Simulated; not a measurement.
# MnF, HSE06: a self-consistent calculation at fixed positions

Program: an electronic-structure code (development build), plane waves with its own PAW datasets. The cell is a known structure type with other elements put in, at an estimated volume. It was generated, and needn't be a real material.

## Input

Lengths are in Å, energies in eV and positions fractional. Keys for the starting density, mixing and convergence are left out.

```yaml
crystal:
  lattice:
    - [0.0, 2.144963, 2.144963]
    - [2.144963, 0.0, 2.144963]
    - [2.144963, 2.144963, 0.0]
  atoms:
    - { symbol: Mn, position: [0.0, 0.0, 0.0], spin: 4.5 }
    - { symbol: F, position: [0.25, 0.25, 0.25], spin: 0.0 }
kpoints:
  mp_grid: { grid: [4, 4, 4], shift: [0, 0, 0] }
magnetization:
  spin_polarized: true
scf:
  occupations: { method: gaussian, width: 0.0105 }
  lower_state_search: full
hamiltonian:
  pseudopotentials: { kind: paw }
  xc: hse06
basis:
  ecutwfc: 420
```

## Result

The hybrid ran on the mesh above. Its free energy and density were then corrected to a 7×7×7 mesh, by adding the change that a PBE run showed between the two meshes.

- Free energy: -4704.1612 eV per cell, -2352.0806 eV per atom (its zero depends on the PAW datasets)
- Valence electrons: 22
- Spin: collinear
- Total spin moment of the cell: about 4.2 μB

Electrons near each atom are the smooth valence density's integral over a sphere (radii in Å: Mn 1.40, F 0.96). The spheres may overlap, only waves up to 11 Å⁻¹ are summed, and the values aren't ionic charges. The spin moments are the program's own, from other spheres that don't overlap.

| Atom | Electrons | Spin moment, μB |
|---|---|---|
| Mn 1 | 15.58 | 3.60 |
| F 2 | 7.02 | 0.12 |

Long-wave Fourier components of the smooth valence density, as its integral over the cell times exp(-iG·r), in electrons:

| h k l | d, Å | Re | Im |
|---|---|---|---|
| 0 0 1 | 2.477 | 9.22 | -4.73 |
| 0 1 0 | 2.477 | 9.21 | -4.73 |
| 1 0 0 | 2.477 | 9.21 | -4.73 |
| 1 1 1 | 2.477 | 9.21 | 4.73 |
| 0 1 1 | 2.145 | 3.77 | 0.00 |
| 1 0 1 | 2.145 | 3.77 | 0.00 |
| 1 1 0 | 2.145 | 3.77 | 0.00 |
| 0 1 -1 | 1.517 | 8.22 | 0.00 |
| 1 0 -1 | 1.517 | 8.22 | 0.00 |
| 1 1 2 | 1.517 | 8.22 | 0.00 |
| 1 2 1 | 1.517 | 8.22 | 0.00 |
| 1 -1 0 | 1.517 | 8.22 | 0.00 |
| 2 1 1 | 1.517 | 8.22 | 0.00 |
| 0 1 2 | 1.294 | 4.06 | 2.02 |

This state isn't known to be the ground state.
